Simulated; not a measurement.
# LaPb2O4Se, PBE: a self-consistent calculation at fixed positions

Program: an electronic-structure code (development build), plane waves with its own PAW datasets. The cell is a known structure type with other elements put in, at an estimated volume. It was generated, and needn't be a real material.

## Input

Lengths are in Å, energies in eV and positions fractional. Keys for the starting density, mixing and convergence are left out.

```yaml
crystal:
  lattice:
    - [3.89175, 0.0, 0.0]
    - [0.0, 3.89175, 0.0]
    - [0.0, 0.0, 9.392336]
  atoms:
    - { symbol: La, position: [0.0, 0.0, 0.0] }
    - { symbol: Pb, position: [0.5, 0.5, 0.7344] }
    - { symbol: Pb, position: [0.5, 0.5, 0.2656] }
    - { symbol: O, position: [0.5, 0.0, 0.847] }
    - { symbol: O, position: [0.0, 0.5, 0.847] }
    - { symbol: O, position: [0.5, 0.0, 0.153] }
    - { symbol: O, position: [0.0, 0.5, 0.153] }
    - { symbol: Se, position: [0.0, 0.0, 0.5] }
kpoints:
  mp_grid: { grid: [5, 5, 2], shift: [0.5, 0.5, 0.5] }
magnetization:
  spin_polarized: false
scf:
  occupations: { method: gaussian, width: 0.0339 }
  lower_state_search: "off"
hamiltonian:
  pseudopotentials: { kind: paw }
  xc: pbe
basis:
  ecutwfc: 420
```

## Result

- Free energy: -37802.6190 eV per cell, -4725.3274 eV per atom (its zero depends on the PAW datasets)
- Energy extrapolated to zero smearing: -37802.6174 eV per cell
- Valence electrons: 79
- k-points at the start of the run: 6
- Spin: not polarised

Electrons near each atom are the smooth valence density's integral over a sphere (radii in Å: La 1.40, Pb 1.40, O 0.95, Se 1.40). The spheres may overlap, only waves up to 11 Å⁻¹ are summed, and the values aren't ionic charges.

| Atom | Electrons |
|---|---|
| La 1 | 8.41 |
| Pb 2 | 12.02 |
| Pb 3 | 12.02 |
| O 4 | 5.69 |
| O 5 | 5.69 |
| O 6 | 5.69 |
| O 7 | 5.69 |
| Se 8 | 14.64 |

Long-wave Fourier components of the smooth valence density, as its integral over the cell times exp(-iG·r), in electrons:

| h k l | d, Å | Re | Im |
|---|---|---|---|
| 0 0 1 | 9.392 | 5.34 | 0.00 |
| 0 0 2 | 4.696 | -7.45 | 0.00 |
| 0 1 0 | 3.892 | -0.05 | 0.00 |
| 1 0 0 | 3.892 | -0.05 | 0.00 |
| 0 1 1 | 3.595 | -4.80 | 0.00 |
| 0 1 -1 | 3.595 | -4.80 | 0.00 |
| 1 0 1 | 3.595 | -4.80 | 0.00 |
| 1 0 -1 | 3.595 | -4.80 | 0.00 |
| 0 0 3 | 3.131 | -20.1 | 0.00 |
| 0 1 2 | 2.997 | 29.5 | 0.00 |
| 0 1 -2 | 2.997 | 29.5 | 0.00 |
| 1 0 2 | 2.997 | 29.5 | 0.00 |
| 1 0 -2 | 2.997 | 29.5 | 0.00 |
| 1 1 0 | 2.752 | 10.2 | 0.00 |

This state isn't known to be the ground state.
